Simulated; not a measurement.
# NiCl2, a composed functional: a self-consistent calculation at fixed positions

Program: an electronic-structure code (development build), plane waves with its own PAW datasets. The cell matches entry 5910127 of the Crystallography Open Database, at 1.049 times its volume per atom.

## Input

Lengths are in Å, energies in eV and positions fractional. Keys for the starting density, mixing and convergence are left out.

```yaml
crystal:
  lattice:
    - [6.22871351, 0.0, 0.0]
    - [5.18803062, 3.44691722, 0.0]
    - [5.20241864, 1.57070271, 3.04377821]
  atoms:
    - { symbol: Ni, position: [0.0, 0.0, 0.0] }
    - { symbol: Cl, position: [0.25, 0.25, 0.25] }
    - { symbol: Cl, position: [0.75, 0.75, 0.75] }
kpoints:
  mp_grid: { grid: [6, 6, 6], shift: [0.0, 0.0, 0.5] }
magnetization:
  spin_polarized: false
scf:
  occupations: { method: fermi_dirac }
  lower_state_search: "off"
hamiltonian:
  pseudopotentials: { kind: paw }
  xc: { exchange: rpbe, correlation: vwn5 }
basis:
  ecutwfc: 420
```

## Result

- Free energy: -8080.0752 eV per cell, -2693.3584 eV per atom (its zero depends on the PAW datasets)
- Energy extrapolated to zero smearing: -8079.9565 eV per cell
- Valence electrons: 32
- k-points at the start of the run: 63
- Spin: not polarised

Electrons near each atom are the smooth valence density's integral over a sphere (radii in Å: Ni 1.38, Cl 1.28). The spheres may overlap, only waves up to 11 Å⁻¹ are summed, and the values aren't ionic charges.

| Atom | Electrons |
|---|---|
| Ni 1 | 17.04 |
| Cl 2 | 6.19 |
| Cl 3 | 6.19 |

Long-wave Fourier components of the smooth valence density, as the integral over the cell of the density times exp(-iG·r), in electrons:

| h k l | d, Å | Re | Im |
|---|---|---|---|
| 1 1 1 | 5.875 | 16.4 | 0.00 |
| 0 1 0 | 3.063 | 13.6 | 0.00 |
| 1 0 0 | 3.063 | 13.6 | 0.00 |
| 0 0 1 | 3.044 | 13.6 | 0.00 |
| 2 2 2 | 2.938 | 6.61 | 0.00 |
| 1 0 1 | 2.934 | 6.59 | 0.00 |
| 0 1 1 | 2.934 | 6.59 | 0.00 |
| 1 1 0 | 2.914 | 6.61 | 0.00 |
| 1 2 1 | 2.540 | 17.7 | 0.00 |
| 2 1 1 | 2.540 | 17.7 | 0.00 |
| 1 1 2 | 2.531 | 17.7 | 0.00 |
| 2 1 2 | 2.333 | 11.7 | 0.00 |
| 1 2 2 | 2.333 | 11.7 | 0.00 |
| 2 2 1 | 2.321 | 11.7 | 0.00 |

This state isn't known to be the ground state. Spin polarisation was switched off, and a magnetic state may lie much lower.
